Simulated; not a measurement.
# Os, a composed functional: a self-consistent calculation at fixed positions

Program: an electronic-structure code (development build), plane waves with its own PAW datasets. The system is an isolated atom, molecule or cluster in a periodic box.

## Input

Lengths are in Å, energies in eV and positions fractional. Keys for the starting density, mixing and convergence are left out.

```yaml
crystal:
  lattice:
    - [8.708832, 0.0, 0.0]
    - [0.0, 8.676466, 0.0]
    - [0.0, 0.0, 11.938936]
  atoms:
    - { symbol: Os, position: [0.769423, 0.744653, 0.073394] }
kpoints:
  mp_grid: { grid: [1, 1, 1], shift: [0.0, 0.0, 0.0] }
magnetization:
  spin_polarized: false
scf:
  occupations: { method: fermi_dirac }
  lower_state_search: "off"
hamiltonian:
  pseudopotentials: { kind: paw }
  xc: { exchange: { rpbe: 0.48, slater: 0.52 }, correlation: pbe }
basis:
  ecutwfc: 420
```

## Result

- Free energy: -11194.7763 eV per cell, -11194.7763 eV per atom (its zero depends on the PAW datasets)
- Energy extrapolated to zero smearing: -11194.4059 eV per cell
- Valence electrons: 16
- k-points at the start of the run: 1
- Spin: not polarised

Electrons near each atom are the smooth valence density's integral over a sphere (radii in Å: Os 1.40). The spheres may overlap, only waves up to 11 Å⁻¹ are summed, and the values aren't ionic charges.

| Atom | Electrons |
|---|---|
| Os 1 | 14.06 |

Long-wave Fourier components of the smooth valence density, as its integral over the cell times exp(-iG·r), in electrons:

| h k l | d, Å | Re | Im |
|---|---|---|---|
| 0 0 1 | 11.939 | 13.7 | -6.81 |
| 1 0 0 | 8.709 | 1.80 | 14.7 |
| 0 1 0 | 8.677 | -0.49 | 14.7 |
| 1 0 1 | 7.036 | 7.80 | 11.8 |
| 1 0 -1 | 7.036 | -4.71 | 13.4 |
| 0 1 1 | 7.019 | 5.87 | 12.9 |
| 0 1 -1 | 7.019 | -6.72 | 12.5 |
| 1 1 0 | 6.147 | -13.6 | 1.21 |
| 1 -1 0 | 6.147 | 13.5 | -2.12 |
| 0 0 2 | 5.970 | 8.18 | -10.8 |
| 1 1 1 | 5.465 | -11.2 | 6.87 |
| 1 1 -1 | 5.465 | -12.2 | -4.79 |
| 1 -1 1 | 5.465 | 10.7 | -7.60 |
| 1 -1 -1 | 5.465 | 12.5 | 3.95 |

This state isn't known to be the ground state.
